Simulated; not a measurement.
# Ni2F6Cs2, PBE +U: a self-consistent calculation at fixed positions

Program: an electronic-structure code (development build), plane waves with its own PAW datasets. The cell is a known structure type with other elements put in, at an estimated volume. It was generated, and needn't be a real material.

## Input

Lengths are in Å, energies in eV and positions fractional. Keys for the starting density, mixing and convergence are left out.

```yaml
crystal:
  lattice:
    - [4.01436629, 0.0, 0.0]
    - [0.0, 4.01436629, 0.0]
    - [0.0, 0.0, 8.02873258]
  atoms:
    - { symbol: Ni, position: [0.0, 0.0, 0.0], spin: 2.0 }
    - { symbol: Ni, position: [0.0, 0.0, 0.5], spin: -2.0 }
    - { symbol: F, position: [0.5, 0.0, 0.0] }
    - { symbol: F, position: [0.5, 0.0, 0.5] }
    - { symbol: F, position: [0.0, 0.5, 0.0] }
    - { symbol: F, position: [0.0, 0.5, 0.5] }
    - { symbol: F, position: [0.0, 0.0, 0.25] }
    - { symbol: F, position: [0.0, 0.0, 0.75] }
    - { symbol: Cs, position: [0.5, 0.5, 0.25] }
    - { symbol: Cs, position: [0.5, 0.5, 0.75] }
kpoints:
  mp_grid: { grid: [5, 5, 3], shift: [0.5, 0.5, 0.5] }
magnetization:
  spin_polarized: true
scf:
  occupations: { method: fermi_dirac, width: 0.0434 }
hamiltonian:
  pseudopotentials: { kind: paw }
  xc: pbe
  hubbard:
    sites: [{ species: Ni, l: d, u_eff: 6.55 }]
    projectors: all-electron-ortho-atomic
basis:
  ecutwfc: 420
```

## Result

- Free energy: -27872.6307 eV per cell, -2787.2631 eV per atom (its zero depends on the PAW datasets)
- Energy extrapolated to zero smearing: -27872.6307 eV per cell
- Valence electrons: 96
- k-points at the start of the run: 12
- Spin: collinear
- Total spin moment of the cell: about 0.0 μB

Electrons near each atom are the smooth valence density's integral over a sphere (radii in Å: Ni 1.38, F 0.96, Cs 1.40). The spheres may overlap, only waves up to 11 Å⁻¹ are summed, and the values aren't ionic charges. The spin moments are the program's own, from other spheres that don't overlap.

| Atom | Electrons | Spin moment, μB |
|---|---|---|
| Ni 1 | 17.56 | 1.76 |
| Ni 2 | 17.56 | -1.76 |
| F 3 | 6.77 | 0.04 |
| F 4 | 6.77 | -0.04 |
| F 5 | 6.77 | 0.04 |
| F 6 | 6.77 | -0.04 |
| F 7 | 6.77 | 0.00 |
| F 8 | 6.77 | 0.00 |
| Cs 9 | 6.76 | 0.00 |
| Cs 10 | 6.76 | 0.00 |

Long-wave Fourier components of the smooth valence density, as the integral over the cell of the density times exp(-iG·r), in electrons:

| h k l | d, Å | Re | Im |
|---|---|---|---|
| 0 0 2 | 4.014 | 32.5 | 0.00 |
| 0 1 0 | 4.014 | 32.5 | 0.00 |
| 1 0 0 | 4.014 | 32.5 | 0.00 |
| 0 1 2 | 2.839 | 20.7 | 0.00 |
| 0 1 -2 | 2.839 | 20.7 | 0.00 |
| 1 0 2 | 2.839 | 20.7 | 0.00 |
| 1 0 -2 | 2.839 | 20.7 | 0.00 |
| 1 1 0 | 2.839 | 20.7 | 0.00 |
| 1 -1 0 | 2.839 | 20.7 | 0.00 |
| 1 1 2 | 2.318 | -7.25 | 0.00 |
| 1 1 -2 | 2.318 | -7.25 | 0.00 |
| 1 -1 2 | 2.318 | -7.25 | 0.00 |
| 1 -1 -2 | 2.318 | -7.25 | 0.00 |
| 0 0 4 | 2.007 | 46.3 | 0.00 |

This state isn't known to be the ground state.
